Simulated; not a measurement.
# Rh6Br4As2, PBE: a self-consistent calculation at fixed positions

Program: an electronic-structure code (development build), plane waves with its own PAW datasets. The cell is a known structure type with other elements put in, at an estimated volume. It was generated, and needn't be a real material.

## Input

Lengths are in Å, energies in eV and positions fractional. Keys for the starting density, mixing and convergence are left out.

```yaml
crystal:
  lattice:
    - [5.833339, 3.375436, 0.0]
    - [5.833339, -3.375436, 0.0]
    - [0.0, 0.0, -5.714774]
  atoms:
    - { symbol: Rh, position: [0.946, 0.054, 0.979] }
    - { symbol: Rh, position: [0.054, 0.946, 0.479] }
    - { symbol: Br, position: [0.6565, 0.9843, 0.693] }
    - { symbol: Br, position: [0.3435, 0.0157, 0.193] }
    - { symbol: Br, position: [0.0157, 0.3435, 0.693] }
    - { symbol: Br, position: [0.9843, 0.6565, 0.193] }
    - { symbol: As, position: [0.291, 0.709, 0.795] }
    - { symbol: As, position: [0.709, 0.291, 0.295] }
    - { symbol: Rh, position: [0.4223, 0.3339, 0.0] }
    - { symbol: Rh, position: [0.5777, 0.6661, 0.5] }
    - { symbol: Rh, position: [0.6661, 0.5777, 0.0] }
    - { symbol: Rh, position: [0.3339, 0.4223, 0.5] }
kpoints:
  mp_grid: { grid: [3, 3, 3], shift: [0.5, 0.5, 0.0] }
magnetization:
  spin_polarized: false
scf:
  occupations: { method: fermi_dirac }
  lower_state_search: "off"
hamiltonian:
  pseudopotentials: { kind: paw }
  xc: pbe
basis:
  ecutwfc: 420
```

## Result

- Free energy: -59261.6413 eV per cell, -4938.4701 eV per atom (its zero depends on the PAW datasets)
- Energy extrapolated to zero smearing: -59261.4495 eV per cell
- Valence electrons: 160
- k-points at the start of the run: 8
- Spin: not polarised

Electrons near each atom are the smooth valence density's integral over a sphere (radii in Å: Rh 1.40, Br 1.40, As 1.40). The spheres may overlap, only waves up to 11 Å⁻¹ are summed, and the values aren't ionic charges.

| Atom | Electrons |
|---|---|
| Rh 1 | 16.17 |
| Rh 2 | 16.17 |
| Br 3 | 6.07 |
| Br 4 | 6.07 |
| Br 5 | 6.07 |
| Br 6 | 6.07 |
| As 7 | 14.41 |
| As 8 | 14.41 |
| Rh 9 | 16.18 |
| Rh 10 | 16.18 |
| Rh 11 | 16.18 |
| Rh 12 | 16.18 |

Long-wave Fourier components of the smooth valence density, as its integral over the cell times exp(-iG·r), in electrons:

| h k l | d, Å | Re | Im |
|---|---|---|---|
| 0 1 0 | 5.843 | -15.2 | 0.00 |
| 1 0 0 | 5.843 | -15.2 | 0.00 |
| 1 1 0 | 5.833 | 44.7 | 0.00 |
| 0 1 1 | 4.086 | -14.9 | -10.4 |
| 0 1 -1 | 4.086 | 14.9 | -10.4 |
| 1 0 1 | 4.086 | 14.9 | 10.4 |
| 1 0 -1 | 4.086 | -14.9 | 10.4 |
| 1 -1 0 | 3.375 | 32.9 | 0.00 |
| 1 2 0 | 3.370 | 39.5 | 0.00 |
| 2 1 0 | 3.370 | 39.5 | 0.00 |
| 0 2 0 | 2.922 | 3.89 | 0.00 |
| 2 0 0 | 2.922 | 3.89 | 0.00 |
| 2 2 0 | 2.917 | -3.13 | 0.00 |
| 1 -1 1 | 2.906 | -19.7 | -9.56 |

This state isn't known to be the ground state.
